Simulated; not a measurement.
# K2H2Cl2, PBE: a self-consistent calculation at fixed positions

Program: an electronic-structure code (development build), plane waves with its own PAW datasets. The cell is a known structure type with other elements put in, at an estimated volume. It was generated, and needn't be a real material.

## Input

Lengths are in Å, energies in eV and positions fractional. Keys for the starting density, mixing and convergence are left out.

```yaml
crystal:
  lattice:
    - [4.429915, 0.0, 0.0]
    - [0.0, 4.429915, 0.0]
    - [0.0, 0.0, 7.237806]
  atoms:
    - { symbol: K, position: [0.0, 0.5, 0.215] }
    - { symbol: K, position: [0.5, 0.0, 0.785] }
    - { symbol: H, position: [0.0, 0.0, 0.0] }
    - { symbol: H, position: [0.5, 0.5, 0.0] }
    - { symbol: Cl, position: [0.0, 0.5, 0.65] }
    - { symbol: Cl, position: [0.5, 0.0, 0.35] }
kpoints:
  mp_grid: { grid: [4, 4, 3], shift: [0.5, 0.5, 0.0] }
magnetization:
  spin_polarized: false
scf:
  occupations: { method: gaussian, width: 0.0171 }
  lower_state_search: "off"
hamiltonian:
  pseudopotentials: { kind: paw }
  xc: pbe
basis:
  ecutwfc: 420
```

## Result

- Free energy: -5267.8093 eV per cell, -877.9682 eV per atom (its zero depends on the PAW datasets)
- Energy extrapolated to zero smearing: -5267.8072 eV per cell
- Valence electrons: 34
- k-points at the start of the run: 6
- Spin: not polarised

Electrons near each atom are the smooth valence density's integral over a sphere (radii in Å: K 1.40, H 0.66, Cl 1.28). The spheres may overlap, only waves up to 11 Å⁻¹ are summed, and the values aren't ionic charges.

| Atom | Electrons |
|---|---|
| K 1 | 7.83 |
| K 2 | 7.83 |
| H 3 | 0.49 |
| H 4 | 0.49 |
| Cl 5 | 6.10 |
| Cl 6 | 6.10 |

Long-wave Fourier components of the smooth valence density, as its integral over the cell times exp(-iG·r), in electrons:

| h k l | d, Å | Re | Im |
|---|---|---|---|
| 0 0 1 | 7.238 | -2.15 | 0.00 |
| 0 1 1 | 3.778 | 0.00 | 4.28 |
| 0 1 -1 | 3.778 | 0.00 | -4.28 |
| 1 0 1 | 3.778 | 0.00 | -4.28 |
| 1 0 -1 | 3.778 | 0.00 | 4.28 |
| 0 0 2 | 3.619 | -11.9 | 0.00 |
| 1 1 0 | 3.132 | -16.6 | 0.00 |
| 1 -1 0 | 3.132 | -16.6 | 0.00 |
| 1 1 1 | 2.875 | 2.90 | 0.00 |
| 1 1 -1 | 2.875 | 2.90 | 0.00 |
| 1 -1 1 | 2.875 | 2.90 | 0.00 |
| 1 -1 -1 | 2.875 | 2.90 | 0.00 |
| 0 1 2 | 2.803 | 0.00 | 10.0 |
| 0 1 -2 | 2.803 | 0.00 | -10.0 |

This state isn't known to be the ground state.
